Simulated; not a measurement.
# YSi2Rh2, a composed functional: a self-consistent calculation at fixed positions

Program: an electronic-structure code (development build), plane waves with its own PAW datasets. The cell is strained, with displaced atoms. It was generated, and needn't be a real material.

## Input

Lengths are in Å, energies in eV and positions fractional. Keys for the starting density, mixing and convergence are left out.

```yaml
crystal:
  lattice:
    - [0.124981, 4.193513, 0.041114]
    - [4.184071, 0.124981, 0.041815]
    - [2.103075, 2.108657, -4.798577]
  atoms:
    - { symbol: "Y", position: [0.989734, 0.987113, 0.017052] }
    - { symbol: Si, position: [0.362603, 0.392753, 0.265842] }
    - { symbol: Si, position: [0.609162, 0.624448, 0.757524] }
    - { symbol: Rh, position: [0.736452, 0.238051, 0.491901], spin: 1.0 }
    - { symbol: Rh, position: [0.247351, 0.73445, 0.520897], spin: 1.0 }
kpoints:
  mp_grid: { grid: [5, 5, 4], shift: [0, 0, 0] }
magnetization:
  spin_polarized: true
scf:
  occupations: { method: gaussian, width: 0.0676 }
hamiltonian:
  pseudopotentials: { kind: paw }
  xc: { preset: r2scan0, exx: 0.217 }
basis:
  ecutwfc: 500
```

## Result

- Free energy: -17971.0075 eV per cell, -3594.2015 eV per atom (its zero depends on the PAW datasets)
- Energy extrapolated to zero smearing: -17971.0075 eV per cell
- Valence electrons: 53
- k-points at the start of the run: 51
- Spin: collinear
- Total spin moment of the cell: about 0.6 μB

Electrons near each atom are the smooth valence density's integral over a sphere (radii in Å: Y 1.40, Si 1.40, Rh 1.40). The spheres may overlap, only waves up to 11 Å⁻¹ are summed, and the values aren't ionic charges. The spin moments are the program's own, from other spheres that don't overlap.

| Atom | Electrons | Spin moment, μB |
|---|---|---|
| Y 1 | 8.74 | 0.03 |
| Si 2 | 3.87 | 0.00 |
| Si 3 | 3.78 | 0.01 |
| Rh 4 | 16.59 | 0.24 |
| Rh 5 | 16.61 | 0.24 |

Long-wave Fourier components of the smooth valence density, as its integral over the cell times exp(-iG·r), in electrons:

| h k l | d, Å | Re | Im |
|---|---|---|---|
| 0 0 1 | 4.839 | -20.4 | 0.29 |
| 1 0 0 | 3.870 | 3.12 | 0.14 |
| 0 1 0 | 3.864 | 3.56 | 0.67 |
| 1 0 1 | 3.816 | 7.33 | -0.29 |
| 0 1 1 | 3.808 | 2.22 | 0.04 |
| 1 1 1 | 3.049 | -14.1 | -2.02 |
| 1 -1 0 | 2.873 | -14.0 | 0.96 |
| 1 1 0 | 2.614 | 23.0 | 3.23 |
| 1 0 -1 | 2.580 | 3.99 | 0.78 |
| 0 1 -1 | 2.578 | 6.91 | 1.05 |
| 1 1 2 | 2.547 | 21.9 | 0.77 |
| 1 0 2 | 2.532 | 0.99 | -0.56 |
| 0 1 2 | 2.529 | 8.03 | -0.71 |
| 1 -1 1 | 2.471 | 21.4 | -1.84 |

This state isn't known to be the ground state.
